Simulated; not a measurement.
# Li4Mn2Si2O8, a composed functional: a self-consistent calculation at fixed positions

Program: an electronic-structure code (development build), plane waves with its own PAW datasets. The cell is strained, with displaced atoms. It was generated, and needn't be a real material.

## Input

Lengths are in Å, energies in eV and positions fractional. Keys for the starting density, mixing and convergence are left out.

```yaml
crystal:
  lattice:
    - [6.325288, -0.093625, 0.132167]
    - [-0.079602, 5.312595, -0.040997]
    - [0.104014, -0.037948, 5.298079]
  atoms:
    - { symbol: Li, position: [0.725694, 0.856818, 0.998982] }
    - { symbol: Li, position: [0.733641, 0.21438, 0.465211] }
    - { symbol: Li, position: [0.198783, 0.848183, 0.980824] }
    - { symbol: Li, position: [0.245004, 0.182812, 0.467166] }
    - { symbol: Mn, position: [0.495804, 0.358688, 0.999924] }
    - { symbol: Mn, position: [0.98468, 0.652426, 0.506435] }
    - { symbol: Si, position: [0.999202, 0.264888, 0.957171] }
    - { symbol: Si, position: [0.491832, 0.643232, 0.467911] }
    - { symbol: O, position: [0.490547, 0.701099, 0.143395] }
    - { symbol: O, position: [0.000173, 0.316307, 0.65112] }
    - { symbol: O, position: [0.510584, 0.368076, 0.587081] }
    - { symbol: O, position: [0.981216, 0.627142, 0.070615] }
    - { symbol: O, position: [0.787185, 0.179374, 0.097687] }
    - { symbol: O, position: [0.713885, 0.835733, 0.576221] }
    - { symbol: O, position: [0.195303, 0.214074, 0.105997] }
    - { symbol: O, position: [0.279936, 0.83635, 0.605845] }
kpoints:
  mp_grid: { grid: [3, 4, 4], shift: [0.0, 0.5, 0.5] }
magnetization:
  spin_polarized: false
scf:
  occupations: { method: fermi_dirac }
  lower_state_search: "off"
hamiltonian:
  pseudopotentials: { kind: paw }
  xc: { exchange: r2scan, correlation: pbe }
basis:
  ecutwfc: 500
```

## Result

- Free energy: -14461.9519 eV per cell, -903.8720 eV per atom (its zero depends on the PAW datasets)
- Energy extrapolated to zero smearing: -14461.8273 eV per cell
- Valence electrons: 98
- k-points at the start of the run: 24
- Spin: not polarised

Electrons near each atom are the smooth valence density's integral over a sphere (radii in Å: Li 1.40, Mn 1.40, Si 1.40, O 0.95). The spheres may overlap, only waves up to 11 Å⁻¹ are summed, and the values aren't ionic charges.

| Atom | Electrons |
|---|---|
| Li 1 | 3.84 |
| Li 2 | 3.89 |
| Li 3 | 3.54 |
| Li 4 | 3.51 |
| Mn 5 | 14.32 |
| Mn 6 | 14.31 |
| Si 7 | 6.99 |
| Si 8 | 5.56 |
| O 9 | 5.80 |
| O 10 | 5.88 |
| O 11 | 5.88 |
| O 12 | 5.66 |
| O 13 | 5.93 |
| O 14 | 5.73 |
| O 15 | 5.94 |
| O 16 | 5.71 |

Long-wave Fourier components of the smooth valence density, as its integral over the cell times exp(-iG·r), in electrons:

| h k l | d, Å | Re | Im |
|---|---|---|---|
| 1 0 0 | 6.319 | 1.14 | 1.78 |
| 0 1 0 | 5.311 | -15.2 | -1.30 |
| 0 0 1 | 5.294 | 0.28 | -0.05 |
| 1 0 1 | 4.141 | -12.1 | 0.39 |
| 1 -1 0 | 4.126 | 1.91 | -9.65 |
| 1 1 0 | 4.008 | -0.21 | 9.29 |
| 1 0 -1 | 3.980 | -13.6 | -3.06 |
| 0 1 -1 | 3.776 | -0.49 | -16.4 |
| 0 1 1 | 3.723 | -0.65 | -16.6 |
| 1 -1 1 | 3.314 | 12.2 | 1.03 |
| 1 1 1 | 3.219 | 10.4 | 0.63 |
| 1 -1 -1 | 3.197 | 7.47 | 5.10 |
| 1 1 -1 | 3.173 | 10.9 | 0.39 |
| 2 0 0 | 3.160 | 17.9 | 0.28 |

This state isn't known to be the ground state.
